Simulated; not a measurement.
# Au2SrN2, r2SCAN: a self-consistent calculation at fixed positions

Program: an electronic-structure code (development build), plane waves with its own PAW datasets. The cell is a known structure type with other elements put in, then strained and with its atoms displaced. It was generated, and needn't be a real material.

## Input

Lengths are in Å, energies in eV and positions fractional. Keys for the starting density, mixing and convergence are left out.

```yaml
crystal:
  lattice:
    - [0.038989, 4.131602, -0.043928]
    - [4.176772, 0.038989, 0.020487]
    - [2.084112, 2.136261, -4.78572]
  atoms:
    - { symbol: Au, position: [0.746514, 0.258733, 0.501486] }
    - { symbol: Au, position: [0.211046, 0.752264, 0.507981] }
    - { symbol: Sr, position: [0.027208, 0.006465, 0.982738] }
    - { symbol: "N", position: [0.350074, 0.36216, 0.266743] }
    - { symbol: "N", position: [0.610731, 0.615446, 0.720238] }
kpoints:
  mp_grid: { grid: [5, 5, 4], shift: [0.5, 0.0, 0.5] }
magnetization:
  spin_polarized: false
scf:
  occupations: { method: gaussian, width: 0.1173 }
  lower_state_search: "off"
hamiltonian:
  pseudopotentials: { kind: paw }
  xc: r2scan
basis:
  ecutwfc: 500
```

## Result

- Free energy: -30647.2646 eV per cell, -6129.4529 eV per atom (its zero depends on the PAW datasets)
- Energy extrapolated to zero smearing: -30647.2536 eV per cell
- Valence electrons: 58
- k-points at the start of the run: 50
- Spin: not polarised

Electrons near each atom are the smooth valence density's integral over a sphere (radii in Å: Au 1.40, Sr 1.40, N 1.02). The spheres may overlap, only waves up to 11 Å⁻¹ are summed, and the values aren't ionic charges.

| Atom | Electrons |
|---|---|
| Au 1 | 17.99 |
| Au 2 | 17.97 |
| Sr 3 | 8.05 |
| N 4 | 4.49 |
| N 5 | 4.54 |

Long-wave Fourier components of the smooth valence density, as its integral over the cell times exp(-iG·r), in electrons:

| h k l | d, Å | Re | Im |
|---|---|---|---|
| 0 0 1 | 4.773 | -25.3 | 1.64 |
| 0 1 0 | 3.840 | -0.21 | -0.62 |
| 1 0 1 | 3.821 | -1.53 | -1.43 |
| 0 1 1 | 3.812 | 1.05 | -0.12 |
| 1 0 0 | 3.761 | 3.41 | -1.27 |
| 1 1 1 | 2.965 | -12.1 | -0.53 |
| 1 -1 0 | 2.909 | -11.5 | -4.05 |
| 1 0 2 | 2.547 | 9.77 | 1.23 |
| 0 1 -1 | 2.543 | 8.88 | -0.47 |
| 1 1 2 | 2.528 | 22.1 | 0.42 |
| 0 1 2 | 2.519 | 8.69 | 1.27 |
| 1 1 0 | 2.509 | 22.7 | 1.14 |
| 1 -1 1 | 2.509 | 22.3 | 2.54 |
| 1 0 -1 | 2.495 | 5.31 | -1.04 |

This state isn't known to be the ground state.
